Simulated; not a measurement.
# BrI2NLi6, r2SCAN: a self-consistent calculation at fixed positions

Program: an electronic-structure code (development build), plane waves with its own PAW datasets. The cell is disordered. It was generated, and needn't be a real material.

## Input

Lengths are in Å, energies in eV and positions fractional. Keys for the starting density, mixing and convergence are left out.

```yaml
crystal:
  lattice:
    - [6.19028, 0.768546, -0.840946]
    - [-0.162303, 5.857745, 0.683034]
    - [-0.19199, -0.538823, 5.569471]
  atoms:
    - { symbol: Br, position: [0.340694, 0.582889, 0.351361] }
    - { symbol: I, position: [0.607401, 0.155645, 0.441214] }
    - { symbol: I, position: [0.070347, 0.939529, 0.495977] }
    - { symbol: "N", position: [0.894591, 0.1398, 0.819453] }
    - { symbol: Li, position: [0.036779, 0.759539, 0.965042] }
    - { symbol: Li, position: [0.708195, 0.727561, 0.23177] }
    - { symbol: Li, position: [0.988771, 0.343027, 0.190145] }
    - { symbol: Li, position: [0.591318, 0.415086, 0.868509] }
    - { symbol: Li, position: [0.380316, 0.033457, 0.974368] }
    - { symbol: Li, position: [0.139265, 0.391442, 0.68861] }
kpoints:
  mp_grid: { grid: [3, 3, 3], shift: [0.0, 0.5, 0.0] }
magnetization:
  spin_polarized: false
scf:
  occupations: { method: fermi_dirac }
  lower_state_search: "off"
hamiltonian:
  pseudopotentials: { kind: paw }
  xc: r2scan
basis:
  ecutwfc: 500
```

## Result

- Free energy: -19463.6052 eV per cell, -1946.3605 eV per atom (its zero depends on the PAW datasets)
- Energy extrapolated to zero smearing: -19463.5424 eV per cell
- Valence electrons: 64
- k-points at the start of the run: 14
- Spin: not polarised

Electrons near each atom are the smooth valence density's integral over a sphere (radii in Å: Br 1.40, I 1.40, N 1.02, Li 1.40). The spheres may overlap, only waves up to 11 Å⁻¹ are summed, and the values aren't ionic charges.

| Atom | Electrons |
|---|---|
| Br 1 | 6.19 |
| I 2 | 15.15 |
| I 3 | 15.12 |
| N 4 | 4.46 |
| Li 5 | 2.56 |
| Li 6 | 2.56 |
| Li 7 | 2.57 |
| Li 8 | 2.48 |
| Li 9 | 2.43 |
| Li 10 | 2.52 |

Long-wave Fourier components of the smooth valence density, as its integral over the cell times exp(-iG·r), in electrons:

| h k l | d, Å | Re | Im |
|---|---|---|---|
| 1 0 0 | 6.171 | 4.41 | 0.92 |
| 0 1 0 | 5.878 | 16.7 | -8.04 |
| 0 0 1 | 5.505 | -22.1 | -5.44 |
| 1 0 -1 | 4.535 | -0.10 | -5.97 |
| 1 1 0 | 4.446 | 18.2 | 11.9 |
| 0 1 1 | 4.091 | -10.8 | 4.86 |
| 1 -1 0 | 4.089 | -2.89 | -6.09 |
| 0 1 -1 | 3.949 | -16.6 | 1.86 |
| 1 0 1 | 3.783 | 0.93 | 7.79 |
| 1 1 -1 | 3.648 | -16.2 | -14.1 |
| 1 -1 -1 | 3.536 | 1.63 | 2.98 |
| 1 1 1 | 3.296 | -8.32 | -8.52 |
| 2 0 0 | 3.086 | 10.8 | -15.1 |
| 1 -1 1 | 3.077 | 0.93 | 8.62 |

This state isn't known to be the ground state.
